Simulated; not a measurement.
# P8U4, r2SCAN: a self-consistent calculation at fixed positions

Program: an electronic-structure code (development build), plane waves with its own PAW datasets. The cell matches entry 9008338 of the Crystallography Open Database, at 1.028 times its volume per atom.

## Input

Lengths are in Å, energies in eV and positions fractional. Keys for the starting density, mixing and convergence are left out.

```yaml
crystal:
  lattice:
    - [3.84554767, 0.0, 0.0]
    - [0.0, 7.69109534, 0.0]
    - [0.0, 0.0, 7.83643888]
  atoms:
    - { symbol: P, position: [0.0, 0.0, 0.0] }
    - { symbol: P, position: [0.0, 0.5, 0.0] }
    - { symbol: P, position: [0.5, 0.25, 0.0] }
    - { symbol: P, position: [0.5, 0.75, 0.0] }
    - { symbol: P, position: [0.5, 0.0, 0.635] }
    - { symbol: P, position: [0.5, 0.5, 0.635] }
    - { symbol: P, position: [0.0, 0.25, 0.365] }
    - { symbol: P, position: [0.0, 0.75, 0.365] }
    - { symbol: U, position: [0.5, 0.0, 0.28], spin: 2.0 }
    - { symbol: U, position: [0.5, 0.5, 0.28], spin: -2.0 }
    - { symbol: U, position: [0.0, 0.25, 0.72], spin: 2.0 }
    - { symbol: U, position: [0.0, 0.75, 0.72], spin: -2.0 }
kpoints:
  mp_grid: { grid: [5, 3, 3], shift: [0.5, 0.0, 0.5] }
magnetization:
  spin_polarized: true
scf:
  occupations: { method: fermi_dirac, width: 0.0124 }
hamiltonian:
  pseudopotentials: { kind: paw }
  xc: r2scan
basis:
  ecutwfc: 500
```

## Result

- Free energy: -62481.0050 eV per cell, -5206.7504 eV per atom (its zero depends on the PAW datasets)
- Energy extrapolated to zero smearing: -62481.0049 eV per cell
- Valence electrons: 96
- k-points at the start of the run: 15
- Spin: collinear
- Total spin moment of the cell: about 0.0 μB

Electrons near each atom are the smooth valence density's integral over a sphere (radii in Å: P 1.39, U 1.40). The spheres may overlap, only waves up to 11 Å⁻¹ are summed, and the values aren't ionic charges. The spin moments are the program's own, from other spheres that don't overlap.

| Atom | Electrons | Spin moment, μB |
|---|---|---|
| P 1 | 4.50 | -0.01 |
| P 2 | 4.50 | 0.01 |
| P 3 | 4.50 | -0.01 |
| P 4 | 4.50 | 0.01 |
| P 5 | 4.75 | -0.03 |
| P 6 | 4.75 | 0.03 |
| P 7 | 4.75 | -0.03 |
| P 8 | 4.75 | 0.03 |
| U 9 | 10.93 | 1.59 |
| U 10 | 10.93 | -1.59 |
| U 11 | 10.93 | 1.59 |
| U 12 | 10.93 | -1.59 |

Long-wave Fourier components of the smooth valence density, as the integral over the cell of the density times exp(-iG·r), in electrons:

| h k l | d, Å | Re | Im |
|---|---|---|---|
| 0 0 1 | 7.836 | -3.25 | 0.00 |
| 0 0 2 | 3.918 | -19.6 | 0.00 |
| 0 2 0 | 3.845 | 0.00 | -0.02 |
| 0 2 1 | 3.452 | 0.00 | -19.2 |
| 0 2 -1 | 3.452 | 0.00 | 19.2 |
| 1 0 1 | 3.452 | 0.00 | 19.1 |
| 1 0 -1 | 3.452 | 0.00 | -19.1 |
| 0 2 2 | 2.744 | 0.00 | 0.82 |
| 0 2 -2 | 2.744 | 0.00 | -0.78 |
| 1 0 2 | 2.744 | 0.00 | -0.83 |
| 1 0 -2 | 2.744 | 0.00 | 0.83 |
| 1 2 0 | 2.719 | -18.1 | 0.00 |
| 1 -2 0 | 2.719 | -18.1 | 0.00 |
| 0 0 3 | 2.612 | 17.6 | 0.00 |

This state isn't known to be the ground state. An open f shell has many self-consistent states, and a run often ends in a higher one.
